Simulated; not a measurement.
# WC, r2SCAN: a self-consistent calculation at fixed positions

Program: an electronic-structure code (development build), plane waves with its own PAW datasets. The cell matches entry 2102286 of the Crystallography Open Database, at 0.977 times its volume per atom.

## Input

Lengths are in Å, energies in eV and positions fractional. Keys for the starting density, mixing and convergence are left out.

```yaml
crystal:
  lattice:
    - [2.87793617, 0.0, 0.0]
    - [-1.43896808, 2.49236931, 0.0]
    - [0.0, 0.0, 2.80719815]
  atoms:
    - { symbol: W, position: [0.0, 0.0, 0.0] }
    - { symbol: C, position: [0.66667, 0.33333, 0.5] }
kpoints:
  mp_grid: { grid: [7, 7, 6], shift: [0.0, 0.0, 0.0] }
magnetization:
  spin_polarized: false
scf:
  occupations: { method: fermi_dirac, width: 0.0704 }
  lower_state_search: "off"
hamiltonian:
  pseudopotentials: { kind: paw }
  xc: r2scan
basis:
  ecutwfc: 500
```

## Result

- Free energy: -10649.2847 eV per cell, -5324.6424 eV per atom (its zero depends on the PAW datasets)
- Energy extrapolated to zero smearing: -10649.2814 eV per cell
- Valence electrons: 18
- k-points at the start of the run: 32
- Spin: not polarised

Electrons near each atom are the smooth valence density's integral over a sphere (radii in Å: W 1.40, C 1.06). The spheres may overlap, only waves up to 11 Å⁻¹ are summed, and the values aren't ionic charges.

| Atom | Electrons |
|---|---|
| W 1 | 13.11 |
| C 2 | 4.18 |

Long-wave Fourier components of the smooth valence density, as its integral over the cell times exp(-iG·r), in electrons:

| h k l | d, Å | Re | Im |
|---|---|---|---|
| 0 0 1 | 2.807 | 4.56 | 0.00 |
| 0 1 0 | 2.492 | 4.79 | -1.61 |
| 1 -1 0 | 2.492 | 4.79 | -1.61 |
| 1 0 0 | 2.492 | 4.79 | 1.61 |
| 0 1 1 | 1.864 | 3.84 | 0.91 |
| 0 1 -1 | 1.864 | 3.84 | 0.91 |
| 1 -1 1 | 1.864 | 3.84 | 0.91 |
| 1 -1 -1 | 1.864 | 3.84 | 0.91 |
| 1 0 1 | 1.864 | 3.84 | -0.91 |
| 1 0 -1 | 1.864 | 3.84 | -0.91 |
| 1 1 0 | 1.439 | 1.98 | 0.00 |
| 1 -2 0 | 1.439 | 1.98 | 0.00 |
| 2 -1 0 | 1.439 | 1.98 | 0.00 |
| 0 0 2 | 1.404 | 1.79 | 0.00 |

This state isn't known to be the ground state.
